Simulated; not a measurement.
# FeCo, PBE: a self-consistent calculation at fixed positions

Program: an electronic-structure code (development build), plane waves with its own PAW datasets. The cell is a known structure type with other elements put in, at an estimated volume. It was generated, and needn't be a real material.

## Input

Lengths are in Å, energies in eV and positions fractional. Keys for the starting density, mixing and convergence are left out.

```yaml
crystal:
  lattice:
    - [2.56745369, 0.0, 0.0]
    - [-1.28372685, 2.22348012, 0.0]
    - [0.0, 0.0, 4.15927498]
  atoms:
    - { symbol: Fe, position: [0.333333333, 0.666666667, 0.25], spin: 3.81, spin_axis: [0.20729, -0.91501, 0.34611] }
    - { symbol: Co, position: [0.666666667, 0.333333333, 0.75], spin: 2.86, spin_axis: [0.93885, 0.2855, 0.1925] }
kpoints:
  mp_grid: { grid: [8, 8, 4], shift: [0.0, 0.0, 0.5] }
magnetization:
  noncollinear: true
  spin_orbit: false
scf:
  occupations: { method: gaussian, width: 0.1194 }
hamiltonian:
  pseudopotentials: { kind: paw }
  xc: pbe
basis:
  ecutwfc: 420
```

## Result

The moments were held by a constraint that the input above leaves out: spin_locking {"lock_directions": true}.

- Free energy: -9606.2598 eV per cell, -4803.1299 eV per atom (its zero depends on the PAW datasets)
- Energy extrapolated to zero smearing: -9606.2480 eV per cell
- Valence electrons: 33
- k-points at the start of the run: 20
- Spin: spinor wavefunctions
- Total spin moment of the cell: about (1.9, -1.8, 1.1) μB

Electrons near each atom are the smooth valence density's integral over a sphere (radii in Å: Fe 1.40, Co 1.39). The spheres may overlap, only waves up to 11 Å⁻¹ are summed, and the values aren't ionic charges. The spin moments are the program's own, under a smooth weight round each atom that overlaps its neighbours', so an atom can show some of a neighbour's spin and they needn't add up to the total.

| Atom | Electrons | Spin moment (x, y, z), μB |
|---|---|---|
| Fe 1 | 15.87 | 0.49, -2.12, 0.80 |
| Co 2 | 16.86 | 1.41, 0.40, 0.30 |

Long-wave Fourier components of the smooth valence density, as its integral over the cell times exp(-iG·r), in electrons:

| h k l | d, Å | Re | Im |
|---|---|---|---|
| 0 0 1 | 4.159 | 0.00 | 1.11 |
| 1 0 0 | 2.224 | -9.78 | 1.02 |
| 0 1 0 | 2.224 | -9.78 | -1.02 |
| 1 -1 0 | 2.224 | -9.78 | -1.02 |
| 0 0 2 | 2.080 | -18.5 | 0.00 |
| 1 0 1 | 1.961 | -15.2 | -0.58 |
| 1 0 -1 | 1.961 | 15.2 | 0.58 |
| 1 -1 1 | 1.961 | 15.2 | -0.58 |
| 1 -1 -1 | 1.961 | -15.2 | 0.58 |
| 0 1 1 | 1.961 | 15.2 | -0.58 |
| 0 1 -1 | 1.961 | -15.2 | 0.58 |
| 0 1 2 | 1.519 | 6.63 | 0.97 |
| 0 1 -2 | 1.519 | 6.63 | 0.97 |
| 1 0 2 | 1.519 | 6.63 | -0.97 |
